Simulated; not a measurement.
# Y4F4S4, PBE: a self-consistent calculation at fixed positions

Program: an electronic-structure code (development build), plane waves with its own PAW datasets. The cell is strained, with displaced atoms. It was generated, and needn't be a real material.

## Input

Lengths are in Å, energies in eV and positions fractional. Keys for the starting density, mixing and convergence are left out.

```yaml
crystal:
  lattice:
    - [4.099802, 0.045854, -0.036548]
    - [-2.01019, 3.452779, 0.03672]
    - [-0.150386, 0.087641, 16.867694]
  atoms:
    - { symbol: "Y", position: [0.373069, 0.634046, 0.255395] }
    - { symbol: "Y", position: [0.701187, 0.373947, 0.763806] }
    - { symbol: F, position: [0.342355, 0.647128, 0.752508] }
    - { symbol: F, position: [0.6676, 0.386284, 0.249105] }
    - { symbol: S, position: [0.342801, 0.628154, 0.090111] }
    - { symbol: S, position: [0.687578, 0.334865, 0.591916] }
    - { symbol: S, position: [0.343072, 0.697163, 0.412341] }
    - { symbol: S, position: [0.653141, 0.343608, 0.913033] }
    - { symbol: F, position: [0.985273, 0.976296, 0.259136] }
    - { symbol: F, position: [0.032426, 0.015583, 0.746241] }
    - { symbol: "Y", position: [0.989023, 0.02306, 0.981992] }
    - { symbol: "Y", position: [0.96519, 0.986864, 0.502429] }
kpoints:
  mp_grid: { grid: [5, 5, 1], shift: [0.0, 0.5, 0.0] }
magnetization:
  spin_polarized: false
scf:
  occupations: { method: fermi_dirac }
  lower_state_search: "off"
hamiltonian:
  pseudopotentials: { kind: paw }
  xc: pbe
basis:
  ecutwfc: 420
```

## Result

- Free energy: -22258.8216 eV per cell, -1854.9018 eV per atom (its zero depends on the PAW datasets)
- Energy extrapolated to zero smearing: -22258.8215 eV per cell
- Valence electrons: 96
- k-points at the start of the run: 13
- Spin: not polarised

Electrons near each atom are the smooth valence density's integral over a sphere (radii in Å: Y 1.40, F 0.96, S 1.32). The spheres may overlap, only waves up to 11 Å⁻¹ are summed, and the values aren't ionic charges.

| Atom | Electrons |
|---|---|
| Y 1 | 9.11 |
| Y 2 | 8.84 |
| F 3 | 6.75 |
| F 4 | 6.82 |
| S 5 | 5.28 |
| S 6 | 5.38 |
| S 7 | 5.43 |
| S 8 | 5.60 |
| F 9 | 6.76 |
| F 10 | 6.74 |
| Y 11 | 8.85 |
| Y 12 | 8.79 |

Long-wave Fourier components of the smooth valence density, as its integral over the cell times exp(-iG·r), in electrons:

| h k l | d, Å | Re | Im |
|---|---|---|---|
| 0 0 1 | 16.865 | 0.07 | 1.32 |
| 0 0 2 | 8.432 | -17.7 | 4.40 |
| 0 0 3 | 5.622 | -0.29 | 3.22 |
| 0 0 4 | 4.216 | 41.7 | -1.40 |
| 1 0 0 | 3.566 | 4.40 | 3.09 |
| 1 0 -1 | 3.496 | 3.53 | -3.55 |
| 1 -1 0 | 3.496 | 11.3 | 1.74 |
| 1 0 1 | 3.482 | -5.48 | 2.53 |
| 0 1 0 | 3.475 | 0.37 | 0.88 |
| 1 -1 -1 | 3.437 | -5.36 | 2.69 |
| 0 1 1 | 3.411 | 5.47 | -1.15 |
| 1 -1 1 | 3.409 | 7.01 | -2.88 |
| 0 1 -1 | 3.396 | -9.46 | -3.89 |
| 0 0 5 | 3.373 | -1.00 | 3.15 |

This state isn't known to be the ground state.
